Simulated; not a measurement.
# Se4Hg4PbPd2Y, PBE: a self-consistent calculation at fixed positions

Program: an electronic-structure code (development build), plane waves with its own PAW datasets. The cell is a stack of two films. It was generated, and needn't be a real material.

## Input

Lengths are in Å, energies in eV and positions fractional. Keys for the starting density, mixing and convergence are left out.

```yaml
crystal:
  lattice:
    - [4.654314, 0.179651, 0.107082]
    - [2.482739, 3.874886, 0.012196]
    - [0.415321, -0.185166, 17.707792]
  atoms:
    - { symbol: Se, position: [0.479384, 0.879614, 0.106413] }
    - { symbol: Se, position: [0.904335, 0.175944, 0.298386] }
    - { symbol: Se, position: [0.210472, 0.499019, 0.460797] }
    - { symbol: Se, position: [0.510068, 0.891946, 0.648923] }
    - { symbol: Hg, position: [0.187703, 0.513656, 0.071565] }
    - { symbol: Hg, position: [0.57144, 0.860388, 0.247215] }
    - { symbol: Hg, position: [0.869765, 0.184031, 0.418342] }
    - { symbol: Hg, position: [0.221885, 0.509654, 0.604678] }
    - { symbol: Pb, position: [0.960539, 0.071357, 0.944661] }
    - { symbol: Pd, position: [0.978469, 0.025388, 0.753887] }
    - { symbol: Pd, position: [0.647751, 0.712536, 0.885747] }
    - { symbol: "Y", position: [0.310775, 0.38328, 0.816986] }
kpoints:
  mp_grid: { grid: [5, 5, 1], shift: [0.0, 0.0, 0.5] }
magnetization:
  spin_polarized: false
scf:
  occupations: { method: fermi_dirac }
  lower_state_search: "off"
hamiltonian:
  pseudopotentials: { kind: paw }
  xc: pbe
basis:
  ecutwfc: 420
```

## Result

- Free energy: -106831.0107 eV per cell, -8902.5842 eV per atom (its zero depends on the PAW datasets)
- Energy extrapolated to zero smearing: -106830.9433 eV per cell
- Valence electrons: 205
- k-points at the start of the run: 13
- Spin: not polarised

Electrons near each atom are the smooth valence density's integral over a sphere (radii in Å: Se 1.40, Hg 1.40, Pb 1.40, Pd 1.40, Y 1.40). The spheres may overlap, only waves up to 11 Å⁻¹ are summed, and the values aren't ionic charges.

| Atom | Electrons |
|---|---|
| Se 1 | 15.06 |
| Se 2 | 15.46 |
| Se 3 | 15.04 |
| Se 4 | 14.96 |
| Hg 5 | 18.58 |
| Hg 6 | 18.59 |
| Hg 7 | 18.94 |
| Hg 8 | 18.63 |
| Pb 9 | 12.07 |
| Pd 10 | 17.21 |
| Pd 11 | 17.38 |
| Y 12 | 8.94 |

Long-wave Fourier components of the smooth valence density, as its integral over the cell times exp(-iG·r), in electrons:

| h k l | d, Å | Re | Im |
|---|---|---|---|
| 0 0 1 | 17.690 | -0.63 | 2.00 |
| 0 0 2 | 8.845 | -4.09 | 2.43 |
| 0 0 3 | 5.897 | 4.95 | -5.27 |
| 0 0 4 | 4.422 | -18.2 | -2.88 |
| 1 1 0 | 4.102 | -4.27 | 0.65 |
| 1 1 1 | 4.022 | -26.8 | -11.8 |
| 1 1 -1 | 3.971 | -1.77 | -18.8 |
| 1 0 0 | 3.818 | 5.39 | -7.85 |
| 0 1 0 | 3.776 | 11.5 | 7.95 |
| 1 0 1 | 3.773 | -0.28 | 9.26 |
| 1 1 2 | 3.764 | 17.9 | 60.1 |
| 0 1 -1 | 3.711 | 16.8 | 27.0 |
| 1 0 -1 | 3.693 | -24.7 | 2.29 |
| 1 1 -2 | 3.681 | -16.8 | -10.5 |

This state isn't known to be the ground state.
